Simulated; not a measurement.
# S4ZnIn2, r2SCAN: a self-consistent calculation at fixed positions

Program: an electronic-structure code (development build), plane waves with its own PAW datasets. The cell is a known structure type with other elements put in, then strained and with its atoms displaced. It was generated, and needn't be a real material.

## Input

Lengths are in Å, energies in eV and positions fractional. Keys for the starting density, mixing and convergence are left out.

```yaml
crystal:
  lattice:
    - [-0.04063, 5.514296, 0.151199]
    - [5.514723, -0.04063, -0.02978]
    - [2.76753, 2.582067, -5.651325]
  atoms:
    - { symbol: S, position: [0.292018, 0.425794, 0.732774] }
    - { symbol: S, position: [0.572909, 0.069592, 0.319725] }
    - { symbol: S, position: [0.885266, 0.908977, 0.718798] }
    - { symbol: S, position: [0.145539, 0.567778, 0.26203] }
    - { symbol: Zn, position: [0.020768, 0.968392, 0.027339] }
    - { symbol: In, position: [0.802912, 0.309217, 0.444899] }
    - { symbol: In, position: [0.479448, 0.510588, 0.0292] }
kpoints:
  mp_grid: { grid: [4, 4, 3], shift: [0.5, 0.5, 0.5] }
magnetization:
  spin_polarized: false
scf:
  occupations: { method: gaussian, width: 0.0917 }
  lower_state_search: "off"
hamiltonian:
  pseudopotentials: { kind: paw }
  xc: r2scan
basis:
  ecutwfc: 500
```

## Result

- Free energy: -18173.0039 eV per cell, -2596.1434 eV per atom (its zero depends on the PAW datasets)
- Energy extrapolated to zero smearing: -18173.0039 eV per cell
- Valence electrons: 62
- k-points at the start of the run: 24
- Spin: not polarised

Electrons near each atom are the smooth valence density's integral over a sphere (radii in Å: S 1.32, Zn 1.40, In 1.40). The spheres may overlap, only waves up to 11 Å⁻¹ are summed, and the values aren't ionic charges.

| Atom | Electrons |
|---|---|
| S 1 | 5.13 |
| S 2 | 5.26 |
| S 3 | 5.29 |
| S 4 | 6.05 |
| Zn 5 | 10.98 |
| In 6 | 11.94 |
| In 7 | 11.62 |

Long-wave Fourier components of the smooth valence density, as the integral over the cell of the density times exp(-iG·r), in electrons:

| h k l | d, Å | Re | Im |
|---|---|---|---|
| 0 0 1 | 5.705 | 6.98 | -6.85 |
| 1 0 0 | 5.069 | 4.25 | 4.02 |
| 0 1 1 | 4.985 | -1.45 | 13.4 |
| 0 1 0 | 4.945 | -4.05 | -6.50 |
| 1 0 1 | 4.858 | 0.42 | -10.2 |
| 1 -1 0 | 3.925 | 7.84 | 3.55 |
| 1 1 1 | 3.869 | 9.87 | 1.68 |
| 1 -1 -1 | 3.305 | 25.8 | -11.9 |
| 1 1 0 | 3.249 | 20.4 | 7.23 |
| 1 0 -1 | 3.212 | -2.91 | -10.6 |
| 1 -1 1 | 3.166 | 22.2 | 8.56 |
| 1 1 2 | 3.157 | 24.7 | -15.9 |
| 0 1 2 | 3.146 | 6.20 | -4.67 |
| 0 1 -1 | 3.116 | 4.50 | 7.98 |

This state isn't known to be the ground state.
